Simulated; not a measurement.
# Mg3Sb2, PBE: a self-consistent calculation at fixed positions

Program: an electronic-structure code (development build), plane waves with its own PAW datasets. The cell matches entry 1539537 of the Crystallography Open Database, at 1.023 times its volume per atom.

## Input

Lengths are in Å, energies in eV and positions fractional. Keys for the starting density, mixing and convergence are left out.

```yaml
crystal:
  lattice:
    - [4.616819, 0.0, 0.0]
    - [-2.30841, 3.998285, 0.0]
    - [0.0, 0.0, 7.299048]
  atoms:
    - { symbol: Mg, position: [0.3333, 0.6667, 0.63] }
    - { symbol: Mg, position: [0.6667, 0.3333, 0.37] }
    - { symbol: Sb, position: [0.3333, 0.6667, 0.235] }
    - { symbol: Sb, position: [0.6667, 0.3333, 0.765] }
    - { symbol: Mg, position: [0.0, 0.0, 0.0] }
kpoints:
  mp_grid: { grid: [5, 5, 3], shift: [0.0, 0.0, 0.0] }
magnetization:
  spin_polarized: false
scf:
  occupations: { method: gaussian, width: 0.0172 }
  lower_state_search: "off"
hamiltonian:
  pseudopotentials: { kind: paw }
  xc: pbe
basis:
  ecutwfc: 420
```

## Result

- Free energy: -18742.1944 eV per cell, -3748.4389 eV per atom (its zero depends on the PAW datasets)
- Energy extrapolated to zero smearing: -18742.1944 eV per cell
- Valence electrons: 60
- k-points at the start of the run: 24
- Spin: not polarised

Electrons near each atom are the smooth valence density's integral over a sphere (radii in Å: Mg 1.40, Sb 1.40). The spheres may overlap, only waves up to 11 Å⁻¹ are summed, and the values aren't ionic charges.

| Atom | Electrons |
|---|---|
| Mg 1 | 8.91 |
| Mg 2 | 8.91 |
| Sb 3 | 13.25 |
| Sb 4 | 13.25 |
| Mg 5 | 8.64 |

Long-wave Fourier components of the smooth valence density, as its integral over the cell times exp(-iG·r), in electrons:

| h k l | d, Å | Re | Im |
|---|---|---|---|
| 0 0 1 | 7.299 | -0.88 | 0.00 |
| 1 0 0 | 3.998 | -11.0 | 0.00 |
| 0 1 0 | 3.998 | -11.0 | 0.00 |
| 1 -1 0 | 3.998 | -11.0 | 0.00 |
| 0 0 2 | 3.650 | -13.7 | 0.00 |
| 0 1 1 | 3.507 | 19.6 | 0.00 |
| 0 1 -1 | 3.507 | 3.82 | 0.00 |
| 1 0 1 | 3.507 | 3.82 | 0.00 |
| 1 0 -1 | 3.507 | 19.6 | 0.00 |
| 1 -1 1 | 3.507 | 19.6 | 0.00 |
| 1 -1 -1 | 3.507 | 3.82 | 0.00 |
| 0 1 2 | 2.696 | 29.2 | 0.00 |
| 0 1 -2 | 2.696 | 0.79 | 0.00 |
| 1 0 2 | 2.696 | 0.79 | 0.00 |

This state isn't known to be the ground state.
